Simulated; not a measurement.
# CaGa, r2SCAN: a self-consistent calculation at fixed positions

Program: an electronic-structure code (development build), plane waves with its own PAW datasets. The cell is a known structure type with other elements put in, at an estimated volume. It was generated, and needn't be a real material.

## Input

Lengths are in Å, energies in eV and positions fractional. Keys for the starting density, mixing and convergence are left out.

```yaml
crystal:
  lattice:
    - [0.0, 2.894909, 2.894909]
    - [2.894909, 0.0, 2.894909]
    - [2.894909, 2.894909, 0.0]
  atoms:
    - { symbol: Ca, position: [0.0, 0.0, 0.0] }
    - { symbol: Ga, position: [0.5, 0.5, 0.5] }
kpoints:
  mp_grid: { grid: [5, 5, 5], shift: [0.0, 0.0, 0.0] }
magnetization:
  spin_polarized: false
scf:
  occupations: { method: fermi_dirac }
  lower_state_search: "off"
hamiltonian:
  pseudopotentials: { kind: paw }
  xc: r2scan
basis:
  ecutwfc: 500
```

## Result

- Free energy: -5611.9420 eV per cell, -2805.9710 eV per atom (its zero depends on the PAW datasets)
- Energy extrapolated to zero smearing: -5611.9120 eV per cell
- Valence electrons: 23
- k-points at the start of the run: 10
- Spin: not polarised

Electrons near each atom are the smooth valence density's integral over a sphere (radii in Å: Ca 1.40, Ga 1.40). The spheres may overlap, only waves up to 11 Å⁻¹ are summed, and the values aren't ionic charges.

| Atom | Electrons |
|---|---|
| Ca 1 | 8.47 |
| Ga 2 | 11.93 |

Long-wave Fourier components of the smooth valence density, as its integral over the cell times exp(-iG·r), in electrons:

| h k l | d, Å | Re | Im |
|---|---|---|---|
| 0 1 0 | 3.343 | -3.52 | 0.00 |
| 1 0 0 | 3.343 | -3.52 | 0.00 |
| 0 0 1 | 3.343 | -3.52 | 0.00 |
| 1 1 1 | 3.343 | -3.52 | 0.00 |
| 0 1 1 | 2.895 | 14.2 | 0.00 |
| 1 0 1 | 2.895 | 14.2 | 0.00 |
| 1 1 0 | 2.895 | 14.2 | 0.00 |
| 0 1 -1 | 2.047 | 10.8 | 0.00 |
| 1 0 -1 | 2.047 | 10.8 | 0.00 |
| 1 1 2 | 2.047 | 10.8 | 0.00 |
| 1 2 1 | 2.047 | 10.8 | 0.00 |
| 1 -1 0 | 2.047 | 10.8 | 0.00 |
| 2 1 1 | 2.047 | 10.8 | 0.00 |
| 0 1 2 | 1.746 | -3.32 | 0.00 |

This state isn't known to be the ground state.
